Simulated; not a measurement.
# Pt5Sr, PBE: a self-consistent calculation at fixed positions

Program: an electronic-structure code (development build), plane waves with its own PAW datasets. The cell is strained, with displaced atoms. It was generated, and needn't be a real material.

## Input

Lengths are in Å, energies in eV and positions fractional. Keys for the starting density, mixing and convergence are left out.

```yaml
crystal:
  lattice:
    - [5.510274, 0.058408, -0.137604]
    - [-2.704555, 4.651518, -0.044116]
    - [-0.111267, -0.105431, 4.527087]
  atoms:
    - { symbol: Pt, position: [0.522784, 0.017342, 0.527335] }
    - { symbol: Pt, position: [0.51819, 0.491467, 0.523743] }
    - { symbol: Pt, position: [0.979702, 0.534438, 0.507481] }
    - { symbol: Pt, position: [0.30096, 0.615397, 0.018259] }
    - { symbol: Pt, position: [0.655705, 0.325419, 0.010943] }
    - { symbol: Sr, position: [0.988992, 0.003612, 0.988332] }
kpoints:
  mp_grid: { grid: [4, 4, 4], shift: [0.0, 0.0, 0.5] }
magnetization:
  spin_polarized: false
scf:
  occupations: { method: fermi_dirac }
  lower_state_search: "off"
hamiltonian:
  pseudopotentials: { kind: paw }
  xc: pbe
basis:
  ecutwfc: 420
```

## Result

- Free energy: -66161.4618 eV per cell, -11026.9103 eV per atom (its zero depends on the PAW datasets)
- Energy extrapolated to zero smearing: -66161.3769 eV per cell
- Valence electrons: 100
- k-points at the start of the run: 32
- Spin: not polarised

Electrons near each atom are the smooth valence density's integral over a sphere (radii in Å: Pt 1.40, Sr 1.40). The spheres may overlap, only waves up to 11 Å⁻¹ are summed, and the values aren't ionic charges.

| Atom | Electrons |
|---|---|
| Pt 1 | 17.01 |
| Pt 2 | 17.13 |
| Pt 3 | 17.06 |
| Pt 4 | 16.90 |
| Pt 5 | 17.06 |
| Sr 6 | 8.11 |

Long-wave Fourier components of the smooth valence density, as its integral over the cell times exp(-iG·r), in electrons:

| h k l | d, Å | Re | Im |
|---|---|---|---|
| 1 0 0 | 4.785 | -20.2 | 4.32 |
| 1 -1 0 | 4.704 | -19.6 | -5.51 |
| 0 1 0 | 4.676 | -24.7 | -2.66 |
| 0 0 1 | 4.519 | -7.11 | 3.11 |
| 1 0 -1 | 3.400 | 7.67 | -3.66 |
| 0 1 -1 | 3.328 | 2.18 | -4.97 |
| 1 -1 -1 | 3.289 | 5.06 | 5.96 |
| 1 -1 1 | 3.229 | 6.74 | 6.85 |
| 1 0 1 | 3.182 | 4.82 | -7.22 |
| 0 1 1 | 3.176 | 2.74 | -1.90 |
| 2 -1 0 | 2.752 | 15.1 | -1.10 |
| 1 1 0 | 2.736 | 12.7 | 9.05 |
| 1 -2 0 | 2.690 | 11.3 | 2.53 |
| 1 1 -1 | 2.411 | 27.0 | 4.78 |

This state isn't known to be the ground state.
